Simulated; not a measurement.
# TbBi3, a composed functional: a self-consistent calculation at fixed positions

Program: an electronic-structure code (development build), plane waves with its own PAW datasets. The cell is a known structure type with other elements put in, then strained and with its atoms displaced. It was generated, and needn't be a real material.

## Input

Lengths are in Å, energies in eV and positions fractional. Keys for the starting density, mixing and convergence are left out.

```yaml
crystal:
  lattice:
    - [5.214558, -0.031219, -0.03781]
    - [-0.031219, 5.064064, 0.035902]
    - [-0.03781, 0.035902, 4.624113]
  atoms:
    - { symbol: Tb, position: [0.023433, 0.999491, 0.967841] }
    - { symbol: Bi, position: [0.979593, 0.502788, 0.501859] }
    - { symbol: Bi, position: [0.503307, 0.994956, 0.468413] }
    - { symbol: Bi, position: [0.469563, 0.46077, 0.072776] }
kpoints:
  mp_grid: { grid: [4, 4, 4], shift: [0.5, 0.5, 0.5] }
magnetization:
  spin_polarized: false
scf:
  occupations: { method: fermi_dirac }
  lower_state_search: "off"
hamiltonian:
  pseudopotentials: { kind: paw }
  xc: { exchange: { rpw86: 0.73, pbe: 0.27 }, correlation: lda }
basis:
  ecutwfc: 420
```

## Result

- Free energy: -47733.9723 eV per cell, -11933.4931 eV per atom (its zero depends on the PAW datasets)
- Energy extrapolated to zero smearing: -47733.8360 eV per cell
- Valence electrons: 64
- k-points at the start of the run: 32
- Spin: not polarised

Electrons near each atom are the smooth valence density's integral over a sphere (radii in Å: Tb 1.40, Bi 1.40). The spheres may overlap, only waves up to 11 Å⁻¹ are summed, and the values aren't ionic charges.

| Atom | Electrons |
|---|---|
| Tb 1 | 16.87 |
| Bi 2 | 12.92 |
| Bi 3 | 12.94 |
| Bi 4 | 12.92 |

Long-wave Fourier components of the smooth valence density, as its integral over the cell times exp(-iG·r), in electrons:

| h k l | d, Å | Re | Im |
|---|---|---|---|
| 1 0 0 | 5.214 | 3.77 | -2.80 |
| 0 1 0 | 5.063 | 4.13 | -2.23 |
| 0 0 1 | 4.623 | 2.48 | -3.97 |
| 1 -1 0 | 3.654 | 3.67 | -3.42 |
| 1 1 0 | 3.611 | 2.72 | 0.91 |
| 1 0 -1 | 3.486 | 4.64 | -13.3 |
| 0 1 1 | 3.439 | 3.87 | 2.16 |
| 1 0 1 | 3.433 | 3.91 | 3.60 |
| 0 1 -1 | 3.389 | 5.63 | -6.88 |
| 1 -1 -1 | 2.897 | 32.6 | -1.67 |
| 1 1 -1 | 2.846 | 29.9 | 1.49 |
| 1 1 1 | 2.846 | 33.3 | 2.77 |
| 1 -1 1 | 2.838 | 32.4 | -0.99 |
| 2 0 0 | 2.607 | 29.3 | 0.88 |

This state isn't known to be the ground state.
